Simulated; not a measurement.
# Cu3NbS4, PBE: a self-consistent calculation at fixed positions

Program: an electronic-structure code (development build), plane waves with its own PAW datasets. The cell is disordered. It was generated, and needn't be a real material.

## Input

Lengths are in Å, energies in eV and positions fractional. Keys for the starting density, mixing and convergence are left out.

```yaml
crystal:
  lattice:
    - [6.063215, -0.382666, 0.610143]
    - [0.273707, 4.542299, 0.563918]
    - [0.041829, -0.336926, 6.85641]
  atoms:
    - { symbol: Cu, position: [0.440914, 0.516345, 0.78833] }
    - { symbol: Cu, position: [0.869654, 0.733711, 0.569443] }
    - { symbol: Cu, position: [0.069209, 0.329816, 0.286992] }
    - { symbol: Nb, position: [0.557228, 0.387933, 0.313265] }
    - { symbol: S, position: [0.876381, 0.855411, 0.16676] }
    - { symbol: S, position: [0.067989, 0.215644, 0.703649] }
    - { symbol: S, position: [0.26386, 0.978936, 0.998338] }
    - { symbol: S, position: [0.675175, 0.013987, 0.877088] }
kpoints:
  mp_grid: { grid: [3, 4, 3], shift: [0.0, 0.5, 0.5] }
magnetization:
  spin_polarized: false
scf:
  occupations: { method: fermi_dirac }
  lower_state_search: "off"
hamiltonian:
  pseudopotentials: { kind: paw }
  xc: pbe
basis:
  ecutwfc: 420
```

## Result

- Free energy: -28028.1402 eV per cell, -3503.5175 eV per atom (its zero depends on the PAW datasets)
- Energy extrapolated to zero smearing: -28027.9785 eV per cell
- Valence electrons: 94
- k-points at the start of the run: 18
- Spin: not polarised

Electrons near each atom are the smooth valence density's integral over a sphere (radii in Å: Cu 1.40, Nb 1.40, S 1.32). The spheres may overlap, only waves up to 11 Å⁻¹ are summed, and the values aren't ionic charges.

| Atom | Electrons |
|---|---|
| Cu 1 | 17.97 |
| Cu 2 | 17.99 |
| Cu 3 | 18.06 |
| Nb 4 | 10.78 |
| S 5 | 5.07 |
| S 6 | 4.97 |
| S 7 | 5.01 |
| S 8 | 5.02 |

Long-wave Fourier components of the smooth valence density, as the integral over the cell of the density times exp(-iG·r), in electrons:

| h k l | d, Å | Re | Im |
|---|---|---|---|
| 0 0 1 | 6.805 | -10.6 | 1.41 |
| 1 0 0 | 6.069 | 6.92 | 3.70 |
| 1 0 1 | 4.796 | -17.0 | -29.1 |
| 0 1 0 | 4.573 | -21.9 | -2.98 |
| 1 0 -1 | 4.304 | -13.7 | 5.63 |
| 0 1 1 | 3.933 | -11.8 | -7.35 |
| 0 1 -1 | 3.672 | 29.1 | -4.48 |
| 1 1 0 | 3.655 | -4.72 | 6.73 |
| 1 -1 0 | 3.650 | 29.9 | 5.76 |
| 0 0 2 | 3.403 | -23.7 | 6.33 |
| 1 1 1 | 3.401 | 3.22 | 8.66 |
| 1 -1 1 | 3.225 | -5.00 | 21.9 |
| 1 -1 -1 | 3.208 | -10.5 | -4.00 |
| 1 0 2 | 3.116 | 18.3 | -4.01 |

This state isn't known to be the ground state.
